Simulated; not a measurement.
# Ge2SmAg2, r2SCAN with spin-orbit coupling: a self-consistent calculation at fixed positions

Program: an electronic-structure code (development build), plane waves with its own PAW datasets. The cell is a known structure type with other elements put in, at an estimated volume. It was generated, and needn't be a real material.

## Input

Lengths are in Å, energies in eV and positions fractional. Keys for the starting density, mixing and convergence are left out.

```yaml
crystal:
  lattice:
    - [0.0, 4.312962, 0.0]
    - [4.312962, 0.0, 0.0]
    - [2.156481, 2.156481, -5.506549]
  atoms:
    - { symbol: Ge, position: [0.38, 0.38, 0.24] }
    - { symbol: Ge, position: [0.62, 0.62, 0.76] }
    - { symbol: Sm, position: [0.0, 0.0, 0.0], spin: 5, spin_axis: [0.0, 1.0, 0.0] }
    - { symbol: Ag, position: [0.75, 0.25, 0.5] }
    - { symbol: Ag, position: [0.25, 0.75, 0.5] }
kpoints:
  mp_grid: { grid: [5, 5, 3], shift: [0.5, 0.5, 0.5] }
magnetization:
  noncollinear: true
  spin_orbit: true
scf:
  occupations: { method: fermi_dirac }
hamiltonian:
  pseudopotentials: { kind: paw_fr }
  xc: r2scan
basis:
  ecutwfc: 500
```

## Result

- Free energy: -32035.7259 eV per cell, -6407.1452 eV per atom (its zero depends on the PAW datasets)
- Energy extrapolated to zero smearing: -32035.6674 eV per cell
- Valence electrons: 82
- k-points at the start of the run: 38
- Spin: spinor wavefunctions
- Total spin moment of the cell: about (0.0, 5.7, 0.0) μB

Electrons near each atom are the smooth valence density's integral over a sphere (radii in Å: Ge 1.40, Sm 1.40, Ag 1.40). The spheres may overlap, only waves up to 11 Å⁻¹ are summed, and the values aren't ionic charges. The spin moments are the program's own, under a smooth weight round each atom that overlaps its neighbours', so an atom can show some of a neighbour's spin and they needn't add up to the total.

| Atom | Electrons | Spin moment (x, y, z), μB |
|---|---|---|
| Ge 1 | 13.08 | 0.00, -0.01, 0.00 |
| Ge 2 | 13.08 | 0.00, -0.01, 0.00 |
| Sm 3 | 13.65 | 0.00, 5.27, 0.00 |
| Ag 4 | 18.29 | 0.00, -0.01, 0.00 |
| Ag 5 | 18.29 | 0.00, -0.01, 0.00 |

Long-wave Fourier components of the smooth valence density, as its integral over the cell times exp(-iG·r), in electrons:

| h k l | d, Å | Re | Im |
|---|---|---|---|
| 0 0 1 | 5.506 | -18.9 | 0.00 |
| 0 1 0 | 4.016 | -5.36 | 0.00 |
| 0 1 1 | 4.016 | -5.37 | 0.00 |
| 1 0 0 | 4.016 | -5.36 | 0.00 |
| 1 0 1 | 4.016 | -5.37 | 0.00 |
| 1 1 1 | 3.050 | 2.74 | 0.00 |
| 1 -1 0 | 3.050 | 2.75 | 0.00 |
| 0 1 2 | 2.796 | 20.0 | 0.00 |
| 0 1 -1 | 2.796 | 20.0 | 0.00 |
| 1 0 2 | 2.796 | 20.0 | 0.00 |
| 1 0 -1 | 2.796 | 20.0 | 0.00 |
| 0 0 2 | 2.753 | 13.3 | 0.00 |
| 1 1 0 | 2.668 | 31.8 | 0.00 |
| 1 1 2 | 2.668 | 31.8 | 0.00 |

This state isn't known to be the ground state. An open f shell has many self-consistent states, and a run often ends in a higher one.
